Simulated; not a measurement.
# Cs2Ag6Se4, r2SCAN with spin-orbit coupling: a self-consistent calculation at fixed positions

Program: an electronic-structure code (development build), plane waves with its own PAW datasets. The cell is strained, with displaced atoms. It was generated, and needn't be a real material.

## Input

Lengths are in Å, energies in eV and positions fractional. Keys for the starting density, mixing and convergence are left out.

```yaml
crystal:
  lattice:
    - [0.000986, 4.448087, 0.001757]
    - [8.400574, -2.222185, 0.001777]
    - [3.507298, -0.002545, -8.409713]
  atoms:
    - { symbol: Cs, position: [0.108845, 0.260014, 0.970621] }
    - { symbol: Cs, position: [0.887193, 0.721003, 0.043896] }
    - { symbol: Ag, position: [0.616376, 0.172709, 0.351236] }
    - { symbol: Ag, position: [0.413726, 0.796372, 0.634345] }
    - { symbol: Se, position: [0.537862, 0.052296, 0.755126] }
    - { symbol: Se, position: [0.455625, 0.952806, 0.231537] }
    - { symbol: Ag, position: [0.067822, 0.121219, 0.602248] }
    - { symbol: Ag, position: [0.893436, 0.874679, 0.409332] }
    - { symbol: Se, position: [0.224424, 0.397811, 0.294535] }
    - { symbol: Se, position: [0.778419, 0.611457, 0.669944] }
    - { symbol: Ag, position: [0.697433, 0.377934, 0.536582] }
    - { symbol: Ag, position: [0.279484, 0.616966, 0.429403] }
kpoints:
  mp_grid: { grid: [4, 3, 2], shift: [0.0, 0.5, 0.5] }
magnetization:
  noncollinear: true
  spin_orbit: true
scf:
  occupations: { method: fermi_dirac }
hamiltonian:
  pseudopotentials: { kind: paw_fr }
  xc: r2scan
basis:
  ecutwfc: 500
```

## Result

- Free energy: -78829.1312 eV per cell, -6569.0943 eV per atom (its zero depends on the PAW datasets)
- Energy extrapolated to zero smearing: -78829.1299 eV per cell
- Valence electrons: 196
- k-points at the start of the run: 12
- Spin: spinor wavefunctions, with every site's spin moment under 0.01 μB

Electrons near each atom are the smooth valence density's integral over a sphere (radii in Å: Cs 1.40, Ag 1.40, Se 1.40). The spheres may overlap, only waves up to 11 Å⁻¹ are summed, and the values aren't ionic charges.

| Atom | Electrons |
|---|---|
| Cs 1 | 6.69 |
| Cs 2 | 6.69 |
| Ag 3 | 18.06 |
| Ag 4 | 18.08 |
| Se 5 | 15.08 |
| Se 6 | 15.13 |
| Ag 7 | 18.08 |
| Ag 8 | 18.13 |
| Se 9 | 15.02 |
| Se 10 | 15.10 |
| Ag 11 | 18.05 |
| Ag 12 | 18.08 |

Long-wave Fourier components of the smooth valence density, as the integral over the cell of the density times exp(-iG·r), in electrons:

| h k l | d, Å | Re | Im |
|---|---|---|---|
| 0 0 1 | 8.411 | -80.1 | -5.44 |
| 0 1 0 | 7.755 | 16.1 | 1.32 |
| 0 1 1 | 7.260 | -3.39 | -1.03 |
| 0 1 -1 | 4.847 | 12.1 | -5.50 |
| 0 1 2 | 4.491 | -11.8 | 1.88 |
| 1 0 0 | 4.277 | -19.6 | 4.48 |
| 1 -1 0 | 4.275 | -18.7 | 6.51 |
| 0 0 2 | 4.205 | -7.40 | -3.36 |
| 0 2 1 | 4.186 | 30.1 | -2.00 |
| 1 -1 -1 | 3.987 | -9.75 | -7.43 |
| 1 0 1 | 3.985 | -10.3 | -6.21 |
| 0 2 0 | 3.877 | -0.38 | -5.99 |
| 1 0 -1 | 3.660 | 19.1 | -7.54 |
| 1 -1 1 | 3.656 | 15.7 | 2.66 |

This state isn't known to be the ground state.
